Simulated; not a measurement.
# Cu2Na2Te2, PBE: a self-consistent calculation at fixed positions

Program: an electronic-structure code (development build), plane waves with its own PAW datasets. The cell is a slab in vacuum. It was generated, and needn't be a real material.

## Input

Lengths are in Å, energies in eV and positions fractional. Keys for the starting density, mixing and convergence are left out.

```yaml
crystal:
  lattice:
    - [7.113321, 0.0, 0.0]
    - [0.001533, 4.479201, 0.0]
    - [0.0, 0.0, 16.435604]
  atoms:
    - { symbol: Cu, position: [0.503551, 0.753362, 0.068141] }
    - { symbol: Cu, position: [0.481329, 0.246323, 0.199694] }
    - { symbol: Na, position: [0.169569, 0.247718, 0.064866] }
    - { symbol: Na, position: [0.818382, 0.772521, 0.196725] }
    - { symbol: Te, position: [0.72039, 0.248268, 0.064132] }
    - { symbol: Te, position: [0.273522, 0.702183, 0.202449] }
kpoints:
  mp_grid: { grid: [3, 4, 1], shift: [0.0, 0.5, 0.0] }
magnetization:
  spin_polarized: false
scf:
  occupations: { method: fermi_dirac }
  lower_state_search: "off"
hamiltonian:
  pseudopotentials: { kind: paw }
  xc: pbe
basis:
  ecutwfc: 420
```

## Result

- Free energy: -30184.3112 eV per cell, -5030.7185 eV per atom (its zero depends on the PAW datasets)
- Energy extrapolated to zero smearing: -30184.3094 eV per cell
- Valence electrons: 88
- k-points at the start of the run: 6
- Spin: not polarised

Electrons near each atom are the smooth valence density's integral over a sphere (radii in Å: Cu 1.40, Na 1.40, Te 1.40). The spheres may overlap, only waves up to 11 Å⁻¹ are summed, and the values aren't ionic charges.

| Atom | Electrons |
|---|---|
| Cu 1 | 18.27 |
| Cu 2 | 18.31 |
| Na 3 | 8.21 |
| Na 4 | 8.21 |
| Te 5 | 14.10 |
| Te 6 | 14.12 |

Long-wave Fourier components of the smooth valence density, as its integral over the cell times exp(-iG·r), in electrons:

| h k l | d, Å | Re | Im |
|---|---|---|---|
| 0 0 1 | 16.436 | 53.0 | -58.7 |
| 0 0 2 | 8.218 | -5.58 | -55.0 |
| 1 0 0 | 7.113 | -33.3 | -1.51 |
| 1 0 1 | 6.528 | -25.7 | 26.9 |
| 1 0 -1 | 6.528 | -14.3 | -18.0 |
| 0 0 3 | 5.479 | -19.1 | -14.0 |
| 1 0 2 | 5.378 | 3.05 | 33.0 |
| 1 0 -2 | 5.378 | 1.90 | -9.53 |
| 0 1 0 | 4.479 | -1.63 | -0.63 |
| 1 0 3 | 4.340 | 18.2 | 12.8 |
| 1 0 -3 | 4.340 | -2.49 | 1.80 |
| 0 1 1 | 4.322 | 1.41 | -0.40 |
| 0 1 -1 | 4.322 | -1.51 | -4.10 |
| 0 0 4 | 4.109 | 7.46 | -1.55 |

This state isn't known to be the ground state.
